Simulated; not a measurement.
# Na4Cd2Ge2, PBE: a self-consistent calculation at fixed positions

Program: an electronic-structure code (development build), plane waves with its own PAW datasets. The cell is a known structure type with other elements put in, then strained and with its atoms displaced. It was generated, and needn't be a real material.

## Input

Lengths are in Å, energies in eV and positions fractional. Keys for the starting density, mixing and convergence are left out.

```yaml
crystal:
  lattice:
    - [4.749059, 0.008337, -0.012588]
    - [-2.367309, 4.068021, 0.00233]
    - [-0.025506, -0.009274, 9.612902]
  atoms:
    - { symbol: Na, position: [0.260112, 0.579511, 0.442721] }
    - { symbol: Na, position: [0.552181, 0.315792, 0.905705] }
    - { symbol: Na, position: [0.388594, 0.754822, 0.062508] }
    - { symbol: Na, position: [0.722846, 0.294707, 0.577454] }
    - { symbol: Cd, position: [0.962678, 0.986166, 0.245774] }
    - { symbol: Cd, position: [0.927802, 0.956153, 0.76156] }
    - { symbol: Ge, position: [0.39907, 0.623034, 0.781836] }
    - { symbol: Ge, position: [0.689257, 0.344835, 0.254677] }
kpoints:
  mp_grid: { grid: [5, 5, 2], shift: [0.0, 0.0, 0.0] }
magnetization:
  spin_polarized: false
scf:
  occupations: { method: fermi_dirac }
  lower_state_search: "off"
hamiltonian:
  pseudopotentials: { kind: paw }
  xc: pbe
basis:
  ecutwfc: 420
```

## Result

- Free energy: -31042.8334 eV per cell, -3880.3542 eV per atom (its zero depends on the PAW datasets)
- Energy extrapolated to zero smearing: -31042.8089 eV per cell
- Valence electrons: 104
- k-points at the start of the run: 26
- Spin: not polarised

Electrons near each atom are the smooth valence density's integral over a sphere (radii in Å: Na 1.40, Cd 1.40, Ge 1.40). The spheres may overlap, only waves up to 11 Å⁻¹ are summed, and the values aren't ionic charges.

| Atom | Electrons |
|---|---|
| Na 1 | 8.29 |
| Na 2 | 8.58 |
| Na 3 | 8.33 |
| Na 4 | 8.31 |
| Cd 5 | 18.81 |
| Cd 6 | 18.98 |
| Ge 7 | 13.24 |
| Ge 8 | 12.88 |

Long-wave Fourier components of the smooth valence density, as its integral over the cell times exp(-iG·r), in electrons:

| h k l | d, Å | Re | Im |
|---|---|---|---|
| 0 0 1 | 9.613 | 3.61 | 2.19 |
| 0 0 2 | 4.806 | -38.1 | 7.32 |
| 1 0 0 | 4.109 | 1.98 | 12.0 |
| 1 -1 0 | 4.096 | 12.8 | 8.56 |
| 0 1 0 | 4.072 | 5.32 | 1.33 |
| 1 0 -1 | 3.786 | -14.0 | 4.97 |
| 1 -1 -1 | 3.773 | 16.9 | -9.59 |
| 1 0 1 | 3.771 | -5.01 | -10.8 |
| 1 -1 1 | 3.764 | -3.58 | 6.35 |
| 0 1 -1 | 3.752 | 14.1 | 8.73 |
| 0 1 1 | 3.747 | -2.91 | 3.68 |
| 0 0 3 | 3.204 | -11.7 | 3.08 |
| 1 0 -2 | 3.132 | -27.6 | -12.7 |
| 1 -1 -2 | 3.123 | -31.3 | -9.69 |

This state isn't known to be the ground state.
